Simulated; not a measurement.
# PbPt3, r2SCAN: a self-consistent calculation at fixed positions

Program: an electronic-structure code (development build), plane waves with its own PAW datasets. The cell is a known structure type with other elements put in, at an estimated volume. It was generated, and needn't be a real material.

## Input

Lengths are in Å, energies in eV and positions fractional. Keys for the starting density, mixing and convergence are left out.

```yaml
crystal:
  lattice:
    - [4.129385, 0.0, 0.0]
    - [0.0, 4.129385, 0.0]
    - [0.0, 0.0, 4.129385]
  atoms:
    - { symbol: Pb, position: [0.0, 0.0, 0.0] }
    - { symbol: Pt, position: [0.0, 0.5, 0.5] }
    - { symbol: Pt, position: [0.5, 0.0, 0.5] }
    - { symbol: Pt, position: [0.5, 0.5, 0.0] }
kpoints:
  mp_grid: { grid: [4, 4, 4], shift: [0.5, 0.5, 0.5] }
magnetization:
  spin_polarized: false
scf:
  occupations: { method: fermi_dirac }
  lower_state_search: "off"
hamiltonian:
  pseudopotentials: { kind: paw }
  xc: r2scan
basis:
  ecutwfc: 500
```

## Result

- Free energy: -49531.6478 eV per cell, -12382.9120 eV per atom (its zero depends on the PAW datasets)
- Energy extrapolated to zero smearing: -49531.6229 eV per cell
- Valence electrons: 68
- k-points at the start of the run: 4
- Spin: not polarised

Electrons near each atom are the smooth valence density's integral over a sphere (radii in Å: Pb 1.40, Pt 1.40). The spheres may overlap, only waves up to 11 Å⁻¹ are summed, and the values aren't ionic charges.

| Atom | Electrons |
|---|---|
| Pb 1 | 12.11 |
| Pt 2 | 16.96 |
| Pt 3 | 16.96 |
| Pt 4 | 16.96 |

Long-wave Fourier components of the smooth valence density, as its integral over the cell times exp(-iG·r), in electrons:

| h k l | d, Å | Re | Im |
|---|---|---|---|
| 0 0 1 | 4.129 | -3.96 | 0.00 |
| 0 1 0 | 4.129 | -3.96 | 0.00 |
| 1 0 0 | 4.129 | -3.96 | 0.00 |
| 0 1 1 | 2.920 | -3.36 | 0.00 |
| 0 1 -1 | 2.920 | -3.36 | 0.00 |
| 1 0 1 | 2.920 | -3.36 | 0.00 |
| 1 0 -1 | 2.920 | -3.36 | 0.00 |
| 1 1 0 | 2.920 | -3.36 | 0.00 |
| 1 -1 0 | 2.920 | -3.36 | 0.00 |
| 1 1 1 | 2.384 | 30.8 | 0.00 |
| 1 1 -1 | 2.384 | 30.8 | 0.00 |
| 1 -1 1 | 2.384 | 30.8 | 0.00 |
| 1 -1 -1 | 2.384 | 30.8 | 0.00 |
| 0 0 2 | 2.065 | 24.8 | 0.00 |

This state isn't known to be the ground state.
